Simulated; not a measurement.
# InHgAgI4, r2SCAN: a self-consistent calculation at fixed positions

Program: an electronic-structure code (development build), plane waves with its own PAW datasets. The cell is a crystal's, with a point defect. It was generated, and needn't be a real material.

## Input

Lengths are in Å, energies in eV and positions fractional. Keys for the starting density, mixing and convergence are left out.

```yaml
crystal:
  lattice:
    - [-0.017033, 6.354537, 0.033514]
    - [6.442332, -0.017033, 0.010226]
    - [3.202427, 3.135249, -6.189414]
  atoms:
    - { symbol: In, position: [0.502004, 0.489695, 0.015349] }
    - { symbol: Hg, position: [0.752141, 0.243031, 0.492471] }
    - { symbol: Ag, position: [0.986577, 0.003192, 0.99598] }
    - { symbol: I, position: [0.373702, 0.377723, 0.752555] }
    - { symbol: I, position: [0.622336, 0.116805, 0.27078] }
    - { symbol: I, position: [0.871046, 0.878227, 0.759571] }
    - { symbol: I, position: [0.133923, 0.619488, 0.247506] }
kpoints:
  mp_grid: { grid: [3, 3, 3], shift: [0.5, 0.0, 0.0] }
magnetization:
  spin_polarized: false
scf:
  occupations: { method: fermi_dirac }
  lower_state_search: "off"
hamiltonian:
  pseudopotentials: { kind: paw }
  xc: r2scan
basis:
  ecutwfc: 500
```

## Result

- Free energy: -57155.2762 eV per cell, -8165.0395 eV per atom (its zero depends on the PAW datasets)
- Energy extrapolated to zero smearing: -57155.2255 eV per cell
- Valence electrons: 120
- k-points at the start of the run: 14
- Spin: not polarised

Electrons near each atom are the smooth valence density's integral over a sphere (radii in Å: In 1.40, Hg 1.40, Ag 1.40, I 1.40). The spheres may overlap, only waves up to 11 Å⁻¹ are summed, and the values aren't ionic charges.

| Atom | Electrons |
|---|---|
| In 1 | 11.60 |
| Hg 2 | 18.74 |
| Ag 3 | 18.09 |
| I 4 | 15.15 |
| I 5 | 15.23 |
| I 6 | 15.20 |
| I 7 | 15.17 |

Long-wave Fourier components of the smooth valence density, as its integral over the cell times exp(-iG·r), in electrons:

| h k l | d, Å | Re | Im |
|---|---|---|---|
| 0 0 1 | 6.211 | 9.89 | -1.32 |
| 0 1 0 | 5.727 | 6.87 | -18.1 |
| 0 1 1 | 5.711 | 3.61 | 19.4 |
| 1 0 0 | 5.682 | 5.18 | 18.2 |
| 1 0 1 | 5.633 | 7.43 | -14.7 |
| 1 -1 0 | 4.536 | 9.47 | 4.37 |
| 1 1 1 | 4.512 | 9.45 | -0.10 |
| 1 -1 -1 | 3.672 | 39.0 | -47.1 |
| 1 1 0 | 3.668 | 36.9 | 48.8 |
| 1 -1 1 | 3.654 | 40.0 | 46.9 |
| 1 1 2 | 3.633 | 33.0 | -44.3 |
| 0 1 -1 | 3.488 | 4.43 | 13.4 |
| 1 0 -1 | 3.486 | 6.83 | -14.9 |
| 0 1 2 | 3.478 | 9.10 | -9.35 |

This state isn't known to be the ground state.
